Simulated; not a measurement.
# Pr2Si4Os4, PBE: a self-consistent calculation at fixed positions

Program: an electronic-structure code (development build), plane waves with its own PAW datasets. The cell is disordered. It was generated, and needn't be a real material.

## Input

Lengths are in Å, energies in eV and positions fractional. Keys for the starting density, mixing and convergence are left out.

```yaml
crystal:
  lattice:
    - [6.501154, -0.681768, -0.247907]
    - [1.516852, 5.047929, 0.272158]
    - [1.155227, -0.353896, 5.570368]
  atoms:
    - { symbol: Pr, position: [0.880161, 0.945439, 0.676159] }
    - { symbol: Pr, position: [0.261375, 0.999791, 0.057533] }
    - { symbol: Si, position: [0.972159, 0.677403, 0.248536] }
    - { symbol: Si, position: [0.310934, 0.514752, 0.267365] }
    - { symbol: Si, position: [0.67105, 0.779011, 0.101149] }
    - { symbol: Si, position: [0.57279, 0.605975, 0.456031] }
    - { symbol: Os, position: [0.466877, 0.444288, 0.853455] }
    - { symbol: Os, position: [0.838786, 0.328679, 0.075624] }
    - { symbol: Os, position: [0.165889, 0.329804, 0.637685] }
    - { symbol: Os, position: [0.546923, 0.135348, 0.378184] }
kpoints:
  mp_grid: { grid: [3, 4, 3], shift: [0.5, 0.0, 0.0] }
magnetization:
  spin_polarized: false
scf:
  occupations: { method: fermi_dirac }
  lower_state_search: "off"
hamiltonian:
  pseudopotentials: { kind: paw }
  xc: pbe
basis:
  ecutwfc: 420
```

## Result

- Free energy: -61945.7305 eV per cell, -6194.5730 eV per atom (its zero depends on the PAW datasets)
- Energy extrapolated to zero smearing: -61945.3505 eV per cell
- Valence electrons: 106
- k-points at the start of the run: 19
- Spin: not polarised

Electrons near each atom are the smooth valence density's integral over a sphere (radii in Å: Pr 1.40, Si 1.40, Os 1.40). The spheres may overlap, only waves up to 11 Å⁻¹ are summed, and the values aren't ionic charges.

| Atom | Electrons |
|---|---|
| Pr 1 | 10.52 |
| Pr 2 | 10.63 |
| Si 3 | 3.76 |
| Si 4 | 4.17 |
| Si 5 | 4.06 |
| Si 6 | 3.77 |
| Os 7 | 14.80 |
| Os 8 | 14.81 |
| Os 9 | 14.75 |
| Os 10 | 14.94 |

Long-wave Fourier components of the smooth valence density, as the integral over the cell of the density times exp(-iG·r), in electrons:

| h k l | d, Å | Re | Im |
|---|---|---|---|
| 1 0 0 | 6.342 | -8.02 | -0.66 |
| 0 0 1 | 5.615 | 5.87 | 2.83 |
| 0 1 0 | 5.187 | -3.13 | -27.3 |
| 1 0 1 | 4.597 | 9.55 | 8.23 |
| 1 1 0 | 4.420 | 0.96 | 6.77 |
| 1 0 -1 | 3.897 | -7.63 | -2.90 |
| 0 1 1 | 3.846 | -6.00 | -8.09 |
| 0 1 -1 | 3.776 | -8.36 | 9.22 |
| 1 1 1 | 3.717 | 8.74 | -16.8 |
| 1 -1 0 | 3.704 | 5.38 | -0.06 |
| 1 1 -1 | 3.272 | 22.4 | -21.6 |
| 1 -1 1 | 3.217 | -15.9 | 17.4 |
| 2 0 0 | 3.171 | 2.51 | 5.05 |
| 1 -1 -1 | 2.980 | 8.34 | -31.7 |

This state isn't known to be the ground state. Spin polarisation was switched off, and a magnetic state may lie much lower.
